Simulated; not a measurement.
# Ni2Cr2, HSE06: a self-consistent calculation at fixed positions

Program: an electronic-structure code (development build), plane waves with its own PAW datasets. The cell is a known structure type with other elements put in, at an estimated volume. It was generated, and needn't be a real material.

## Input

Lengths are in Å, energies in eV and positions fractional. Keys for the starting density, mixing and convergence are left out.

```yaml
crystal:
  lattice:
    - [2.469463, 0.0, 0.0]
    - [0.0, 2.469463, 0.0]
    - [0.0, 0.0, 7.614177]
  atoms:
    - { symbol: Ni, position: [0.0, 0.5, 0.608], spin: 2.0 }
    - { symbol: Ni, position: [0.5, 0.0, 0.392], spin: 2.0 }
    - { symbol: Cr, position: [0.0, 0.5, 0.13], spin: 3.0 }
    - { symbol: Cr, position: [0.5, 0.0, 0.87], spin: 3.0 }
kpoints:
  mp_grid: { grid: [7, 7, 3], shift: [0, 0, 0] }
magnetization:
  spin_polarized: true
scf:
  occupations: { method: gaussian, width: 0.0976 }
hamiltonian:
  pseudopotentials: { kind: paw }
  xc: hse06
basis:
  ecutwfc: 420
```

## Result

- Free energy: -18426.8814 eV per cell, -4606.7204 eV per atom (its zero depends on the PAW datasets)
- Energy extrapolated to zero smearing: -18426.8777 eV per cell
- Valence electrons: 64
- k-points at the start of the run: 20
- Spin: collinear
- Total spin moment of the cell: about 1.6 μB

Electrons near each atom are the smooth valence density's integral over a sphere (radii in Å: Ni 1.38, Cr 1.40). The spheres may overlap, only waves up to 11 Å⁻¹ are summed, and the values aren't ionic charges. The spin moments are the program's own, from other spheres that don't overlap.

| Atom | Electrons | Spin moment, μB |
|---|---|---|
| Ni 1 | 18.08 | 0.77 |
| Ni 2 | 18.07 | 1.06 |
| Cr 3 | 13.70 | 3.30 |
| Cr 4 | 13.71 | -3.33 |

Long-wave Fourier components of the smooth valence density, as its integral over the cell times exp(-iG·r), in electrons:

| h k l | d, Å | Re | Im |
|---|---|---|---|
| 0 0 1 | 7.614 | -8.82 | 0.01 |
| 0 0 2 | 3.807 | 5.08 | -0.07 |
| 0 0 3 | 2.538 | -1.55 | 0.15 |
| 0 1 0 | 2.470 | 0.05 | 0.00 |
| 1 0 0 | 2.470 | -0.05 | 0.00 |
| 0 1 1 | 2.349 | -0.02 | -3.53 |
| 0 1 -1 | 2.349 | -0.02 | 3.53 |
| 1 0 1 | 2.349 | 0.02 | 3.53 |
| 1 0 -1 | 2.349 | 0.02 | -3.53 |
| 0 1 2 | 2.072 | -0.02 | 34.8 |
| 0 1 -2 | 2.072 | -0.02 | -34.8 |
| 1 0 2 | 2.072 | 0.02 | -34.8 |
| 1 0 -2 | 2.072 | 0.02 | 34.8 |
| 0 0 4 | 1.903 | -30.7 | -0.09 |

This state isn't known to be the ground state.
